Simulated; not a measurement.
# Y4Os8Si8, PBE: a self-consistent calculation at fixed positions

Program: an electronic-structure code (development build), plane waves with its own PAW datasets. The cell is a slab in vacuum. It was generated, and needn't be a real material.

## Input

Lengths are in Å, energies in eV and positions fractional. Keys for the starting density, mixing and convergence are left out.

```yaml
crystal:
  lattice:
    - [5.369143, 0.0, 0.0]
    - [1.497389, 3.780044, 0.0]
    - [0.0, 0.0, 27.790747]
  atoms:
    - { symbol: "Y", position: [0.278391, 0.866253, 0.115436] }
    - { symbol: "Y", position: [0.604643, 0.698768, 0.252716] }
    - { symbol: "Y", position: [0.933038, 0.545191, 0.38341] }
    - { symbol: "Y", position: [0.263095, 0.390266, 0.518743] }
    - { symbol: Os, position: [0.535208, 0.714625, 0.016805] }
    - { symbol: Os, position: [0.853254, 0.582445, 0.151273] }
    - { symbol: Os, position: [0.190928, 0.392427, 0.284845] }
    - { symbol: Os, position: [0.517985, 0.270641, 0.41797] }
    - { symbol: Os, position: [0.686343, 0.157653, 0.080435] }
    - { symbol: Os, position: [0.01326, 0.992626, 0.214899] }
    - { symbol: Os, position: [0.348681, 0.847661, 0.351247] }
    - { symbol: Os, position: [0.675325, 0.685465, 0.482485] }
    - { symbol: Si, position: [0.334318, 0.339665, 0.031386] }
    - { symbol: Si, position: [0.643746, 0.18865, 0.164698] }
    - { symbol: Si, position: [0.97375, 0.008368, 0.301486] }
    - { symbol: Si, position: [0.302688, 0.863968, 0.433729] }
    - { symbol: Si, position: [0.9156, 0.561293, 0.066227] }
    - { symbol: Si, position: [0.243965, 0.396976, 0.200642] }
    - { symbol: Si, position: [0.556878, 0.23119, 0.333183] }
    - { symbol: Si, position: [0.885645, 0.077941, 0.469164] }
kpoints:
  mp_grid: { grid: [4, 5, 1], shift: [0.0, 0.0, 0.0] }
magnetization:
  spin_polarized: false
scf:
  occupations: { method: fermi_dirac }
  lower_state_search: "off"
hamiltonian:
  pseudopotentials: { kind: paw }
  xc: pbe
basis:
  ecutwfc: 420
```

## Result

- Free energy: -111562.7077 eV per cell, -5578.1354 eV per atom (its zero depends on the PAW datasets)
- Energy extrapolated to zero smearing: -111562.5030 eV per cell
- Valence electrons: 204
- k-points at the start of the run: 11
- Spin: not polarised

Electrons near each atom are the smooth valence density's integral over a sphere (radii in Å: Y 1.40, Os 1.40, Si 1.40). The spheres may overlap, only waves up to 11 Å⁻¹ are summed, and the values aren't ionic charges.

| Atom | Electrons |
|---|---|
| Y 1 | 9.01 |
| Y 2 | 9.03 |
| Y 3 | 9.04 |
| Y 4 | 8.84 |
| Os 5 | 15.04 |
| Os 6 | 15.35 |
| Os 7 | 15.41 |
| Os 8 | 15.38 |
| Os 9 | 15.37 |
| Os 10 | 15.32 |
| Os 11 | 15.43 |
| Os 12 | 15.19 |
| Si 13 | 4.32 |
| Si 14 | 4.59 |
| Si 15 | 4.45 |
| Si 16 | 4.55 |
| Si 17 | 4.29 |
| Si 18 | 4.40 |
| Si 19 | 4.60 |
| Si 20 | 4.22 |

Long-wave Fourier components of the smooth valence density, as its integral over the cell times exp(-iG·r), in electrons:

| h k l | d, Å | Re | Im |
|---|---|---|---|
| 0 0 1 | 27.791 | -11.0 | -119 |
| 0 0 2 | 13.895 | 13.3 | -1.55 |
| 0 0 3 | 9.264 | -8.45 | -34.7 |
| 0 0 4 | 6.948 | 10.1 | -4.40 |
| 0 0 5 | 5.558 | -6.74 | -14.3 |
| 1 0 0 | 4.992 | -18.9 | 6.03 |
| 1 0 1 | 4.913 | 2.14 | 9.43 |
| 1 0 -1 | 4.913 | 6.60 | 17.6 |
| 1 0 2 | 4.698 | -16.4 | 3.69 |
| 1 0 -2 | 4.698 | -53.5 | 32.9 |
| 0 0 6 | 4.632 | 6.51 | -5.70 |
| 1 0 3 | 4.394 | 0.50 | 5.27 |
| 1 0 -3 | 4.394 | -40.3 | -44.9 |
| 1 0 4 | 4.054 | -22.2 | 9.99 |

This state isn't known to be the ground state.
